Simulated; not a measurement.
# ClZr, PBE: a self-consistent calculation at fixed positions

Program: an electronic-structure code (development build), plane waves with its own PAW datasets. The cell is a known structure type with other elements put in, at an estimated volume. It was generated, and needn't be a real material.

## Input

Lengths are in Å, energies in eV and positions fractional. Keys for the starting density, mixing and convergence are left out.

```yaml
crystal:
  lattice:
    - [3.52202, 0.0, 0.0]
    - [0.0, 3.52202, 0.0]
    - [0.0, 0.0, 3.52202]
  atoms:
    - { symbol: Cl, position: [0.5, 0.5, 0.5] }
    - { symbol: Zr, position: [0.0, 0.0, 0.0] }
kpoints:
  mp_grid: { grid: [5, 5, 5], shift: [0.0, 0.0, 0.0] }
magnetization:
  spin_polarized: false
scf:
  occupations: { method: fermi_dirac }
  lower_state_search: "off"
hamiltonian:
  pseudopotentials: { kind: paw }
  xc: pbe
basis:
  ecutwfc: 420
```

## Result

- Free energy: -5263.7282 eV per cell, -2631.8641 eV per atom (its zero depends on the PAW datasets)
- Energy extrapolated to zero smearing: -5263.6913 eV per cell
- Valence electrons: 19
- k-points at the start of the run: 10
- Spin: not polarised

Electrons near each atom are the smooth valence density's integral over a sphere (radii in Å: Cl 1.28, Zr 1.40). The spheres may overlap, only waves up to 11 Å⁻¹ are summed, and the values aren't ionic charges.

| Atom | Electrons |
|---|---|
| Cl 1 | 6.19 |
| Zr 2 | 9.88 |

Long-wave Fourier components of the smooth valence density, as its integral over the cell times exp(-iG·r), in electrons:

| h k l | d, Å | Re | Im |
|---|---|---|---|
| 0 0 1 | 3.522 | 2.81 | 0.00 |
| 0 1 0 | 3.522 | 2.81 | 0.00 |
| 1 0 0 | 3.522 | 2.81 | 0.00 |
| 0 1 1 | 2.490 | 7.11 | 0.00 |
| 0 1 -1 | 2.490 | 7.11 | 0.00 |
| 1 0 1 | 2.490 | 7.11 | 0.00 |
| 1 0 -1 | 2.490 | 7.11 | 0.00 |
| 1 1 0 | 2.490 | 7.11 | 0.00 |
| 1 -1 0 | 2.490 | 7.11 | 0.00 |
| 1 1 1 | 2.033 | 1.73 | 0.00 |
| 1 1 -1 | 2.033 | 1.73 | 0.00 |
| 1 -1 1 | 2.033 | 1.73 | 0.00 |
| 1 -1 -1 | 2.033 | 1.73 | 0.00 |
| 0 0 2 | 1.761 | 3.40 | 0.00 |

This state isn't known to be the ground state.
